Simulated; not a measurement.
# C2SH6, PBE: a self-consistent calculation at fixed positions

Program: an electronic-structure code (development build), plane waves with its own PAW datasets. The system is an isolated atom, molecule or cluster in a periodic box.

## Input

Lengths are in Å, energies in eV and positions fractional. Keys for the starting density, mixing and convergence are left out.

```yaml
crystal:
  lattice:
    - [12.234086, 0.0, 0.0]
    - [0.0, 12.75701, 0.0]
    - [0.0, 0.0, 12.855998]
  atoms:
    - { symbol: C, position: [0.463408381, 0.422972315, 0.561635925] }
    - { symbol: S, position: [0.587552659, 0.434800647, 0.482485668] }
    - { symbol: C, position: [0.563766207, 0.564283117, 0.439634241] }
    - { symbol: H, position: [0.469748113, 0.377388199, 0.625517603] }
    - { symbol: H, position: [0.423843075, 0.505362198, 0.573061954] }
    - { symbol: H, position: [0.393518952, 0.381204151, 0.50583277] }
    - { symbol: H, position: [0.483987714, 0.58699601, 0.447379468] }
    - { symbol: H, position: [0.594481603, 0.585137367, 0.374482397] }
    - { symbol: H, position: [0.606481048, 0.622611801, 0.491066609] }
kpoints:
  mp_grid: { grid: [1, 1, 1], shift: [0.0, 0.0, 0.0] }
magnetization:
  spin_polarized: false
scf:
  occupations: { method: fermi_dirac }
  lower_state_search: "off"
hamiltonian:
  pseudopotentials: { kind: paw }
  xc: pbe
basis:
  ecutwfc: 420
```

## Result

- Free energy: -1499.0863 eV per cell, -166.5651 eV per atom (its zero depends on the PAW datasets)
- Energy extrapolated to zero smearing: -1499.0863 eV per cell
- Valence electrons: 20
- k-points at the start of the run: 1
- Spin: not polarised

Electrons near each atom are the smooth valence density's integral over a sphere (radii in Å: C 1.06, S 1.32, H 0.66). The spheres may overlap, only waves up to 11 Å⁻¹ are summed, and the values aren't ionic charges.

| Atom | Electrons |
|---|---|
| C 1 | 4.35 |
| S 2 | 5.71 |
| C 3 | 4.76 |
| H 4 | 0.98 |
| H 5 | 0.79 |
| H 6 | 0.73 |
| H 7 | 0.96 |
| H 8 | 1.06 |
| H 9 | 0.84 |

Long-wave Fourier components of the smooth valence density, as its integral over the cell times exp(-iG·r), in electrons:

| h k l | d, Å | Re | Im |
|---|---|---|---|
| 0 0 1 | 12.856 | -18.0 | -0.53 |
| 0 1 0 | 12.757 | -17.0 | -2.29 |
| 1 0 0 | 12.234 | -17.3 | 3.52 |
| 0 1 1 | 9.055 | 17.3 | 2.63 |
| 0 1 -1 | 9.055 | 13.5 | 1.59 |
| 1 0 1 | 8.863 | 17.4 | -2.95 |
| 1 0 -1 | 8.863 | 13.7 | -3.56 |
| 1 1 0 | 8.830 | 13.8 | -1.12 |
| 1 -1 0 | 8.830 | 15.6 | -5.04 |
| 1 1 1 | 7.279 | -15.9 | 0.75 |
| 1 1 -1 | 7.279 | -9.15 | 1.38 |
| 1 -1 1 | 7.279 | -13.9 | 4.28 |
| 1 -1 -1 | 7.279 | -14.2 | 4.98 |
| 0 0 2 | 6.428 | 13.1 | 0.95 |

This state isn't known to be the ground state.
